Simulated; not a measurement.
# Yb2C2N6H6, PBE: a self-consistent calculation at fixed positions

Program: an electronic-structure code (development build), plane waves with its own PAW datasets. The cell is strained, with displaced atoms. It was generated, and needn't be a real material.

## Input

Lengths are in Å, energies in eV and positions fractional. Keys for the starting density, mixing and convergence are left out.

```yaml
crystal:
  lattice:
    - [2.69571, 4.560244, 0.072315]
    - [-2.557387, 4.480378, 0.1322]
    - [-0.075948, 0.149749, 6.933465]
  atoms:
    - { symbol: Yb, position: [0.003356, 0.998249, 0.993401] }
    - { symbol: Yb, position: [0.998147, 0.99636, 0.498564] }
    - { symbol: C, position: [0.342026, 0.322019, 0.247166] }
    - { symbol: C, position: [0.664772, 0.659088, 0.740583] }
    - { symbol: "N", position: [0.317532, 0.082164, 0.250811] }
    - { symbol: "N", position: [0.924225, 0.399915, 0.752383] }
    - { symbol: "N", position: [0.60268, 0.314036, 0.254061] }
    - { symbol: "N", position: [0.673463, 0.915564, 0.750196] }
    - { symbol: "N", position: [0.081641, 0.603119, 0.252142] }
    - { symbol: "N", position: [0.400042, 0.676127, 0.750026] }
    - { symbol: H, position: [0.526273, 0.902571, 0.246461] }
    - { symbol: H, position: [0.094981, 0.439463, 0.746891] }
    - { symbol: H, position: [0.562568, 0.524698, 0.24742] }
    - { symbol: H, position: [0.469242, 0.093922, 0.752675] }
    - { symbol: H, position: [0.914144, 0.558679, 0.246098] }
    - { symbol: H, position: [0.436253, 0.46847, 0.750898] }
kpoints:
  mp_grid: { grid: [4, 4, 3], shift: [0.5, 0.0, 0.0] }
magnetization:
  spin_polarized: false
scf:
  occupations: { method: fermi_dirac }
  lower_state_search: "off"
hamiltonian:
  pseudopotentials: { kind: paw }
  xc: pbe
basis:
  ecutwfc: 420
```

## Result

- Free energy: -30498.5134 eV per cell, -1906.1571 eV per atom (its zero depends on the PAW datasets)
- Energy extrapolated to zero smearing: -30498.4545 eV per cell
- Valence electrons: 92
- k-points at the start of the run: 24
- Spin: not polarised

Electrons near each atom are the smooth valence density's integral over a sphere (radii in Å: Yb 1.40, C 1.06, N 1.02, H 0.66). The spheres may overlap, only waves up to 11 Å⁻¹ are summed, and the values aren't ionic charges.

| Atom | Electrons |
|---|---|
| Yb 1 | 22.05 |
| Yb 2 | 22.05 |
| C 3 | 5.18 |
| C 4 | 5.19 |
| N 5 | 5.47 |
| N 6 | 5.40 |
| N 7 | 5.41 |
| N 8 | 5.41 |
| N 9 | 5.31 |
| N 10 | 5.43 |
| H 11 | 0.95 |
| H 12 | 0.97 |
| H 13 | 1.02 |
| H 14 | 0.98 |
| H 15 | 0.97 |
| H 16 | 1.03 |

Long-wave Fourier components of the smooth valence density, as its integral over the cell times exp(-iG·r), in electrons:

| h k l | d, Å | Re | Im |
|---|---|---|---|
| 0 0 1 | 6.927 | -0.24 | 0.70 |
| 1 0 0 | 4.602 | 32.1 | -0.36 |
| 1 1 0 | 4.515 | 32.1 | 0.46 |
| 0 1 0 | 4.479 | 32.1 | 0.49 |
| 1 1 1 | 3.862 | 9.83 | -0.34 |
| 1 0 1 | 3.837 | -9.23 | -0.25 |
| 0 1 1 | 3.835 | -9.65 | -0.26 |
| 1 0 -1 | 3.829 | 9.43 | -1.24 |
| 1 1 -1 | 3.708 | -9.71 | -1.27 |
| 0 1 -1 | 3.691 | 9.55 | -0.40 |
| 0 0 2 | 3.463 | 3.93 | 1.82 |
| 1 1 2 | 2.809 | 36.8 | 2.23 |
| 0 1 2 | 2.797 | 37.1 | 2.29 |
| 1 0 2 | 2.770 | 36.9 | 1.73 |

This state isn't known to be the ground state.
